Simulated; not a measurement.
# Cd3F6, a composed functional: a self-consistent calculation at fixed positions

Program: an electronic-structure code (development build), plane waves with its own PAW datasets. The cell is a slab in vacuum. It was generated, and needn't be a real material.

## Input

Lengths are in Å, energies in eV and positions fractional. Keys for the starting density, mixing and convergence are left out.

```yaml
crystal:
  lattice:
    - [3.663351, 0.0, 0.0]
    - [1.855672, -3.169736, 0.0]
    - [0.0, 0.0, 24.4778827]
  atoms:
    - { symbol: Cd, position: [0.194242, 0.143964, 0.37739254] }
    - { symbol: Cd, position: [0.484303, 0.507348, 0.49632852] }
    - { symbol: Cd, position: [0.818368, 0.821394, 0.62095038] }
    - { symbol: F, position: [0.489821, 0.496262, 0.40993059] }
    - { symbol: F, position: [0.838794, 0.797161, 0.52527412] }
    - { symbol: F, position: [0.111005, 0.16348, 0.65274774] }
    - { symbol: F, position: [0.815491, 0.805356, 0.34725226] }
    - { symbol: F, position: [0.14257, 0.174773, 0.4704827] }
    - { symbol: F, position: [0.495444, 0.483562, 0.59022495] }
kpoints:
  mp_grid: { grid: [6, 6, 1], shift: [0.0, 0.5, 0.0] }
magnetization:
  spin_polarized: false
scf:
  occupations: { method: cold, width: 0.0254 }
  lower_state_search: "off"
hamiltonian:
  pseudopotentials: { kind: paw }
  xc: { exchange: rpbe, correlation: pbe }
efield:
  axis: 3
  dipole_correction: true
  amplitude: -0.13
basis:
  ecutwfc: 420
```

## Result

- Free energy: -29651.6506 eV per cell, -3294.6278 eV per atom (its zero depends on the PAW datasets)
- Energy extrapolated to zero smearing: -29651.6506 eV per cell
- Valence electrons: 102
- k-points at the start of the run: 18
- Spin: not polarised

Electrons near each atom are the smooth valence density's integral over a sphere (radii in Å: Cd 1.40, F 0.96). The spheres may overlap, only waves up to 11 Å⁻¹ are summed, and the values aren't ionic charges.

| Atom | Electrons |
|---|---|
| Cd 1 | 18.71 |
| Cd 2 | 18.89 |
| Cd 3 | 18.66 |
| F 4 | 6.78 |
| F 5 | 6.77 |
| F 6 | 6.71 |
| F 7 | 6.72 |
| F 8 | 6.78 |
| F 9 | 6.76 |

Long-wave Fourier components of the smooth valence density, as its integral over the cell times exp(-iG·r), in electrons:

| h k l | d, Å | Re | Im |
|---|---|---|---|
| 0 0 1 | 24.478 | -82.0 | -0.76 |
| 0 0 2 | 12.239 | 35.1 | 1.23 |
| 0 0 3 | 8.159 | 9.15 | -1.38 |
| 0 0 4 | 6.120 | -26.1 | 1.47 |
| 0 0 5 | 4.896 | 12.1 | -1.85 |
| 0 0 6 | 4.080 | 16.9 | 2.59 |
| 0 0 7 | 3.497 | -39.0 | -3.43 |
| 1 1 0 | 3.182 | -2.07 | -1.76 |
| 0 1 0 | 3.170 | -1.49 | 2.38 |
| 1 0 0 | 3.161 | -1.44 | -0.37 |
| 1 1 1 | 3.156 | -12.4 | 1.94 |
| 1 1 -1 | 3.156 | 6.61 | -0.37 |
| 0 1 1 | 3.143 | -3.42 | -2.82 |
| 0 1 -1 | 3.143 | 15.3 | -1.05 |

This state isn't known to be the ground state.
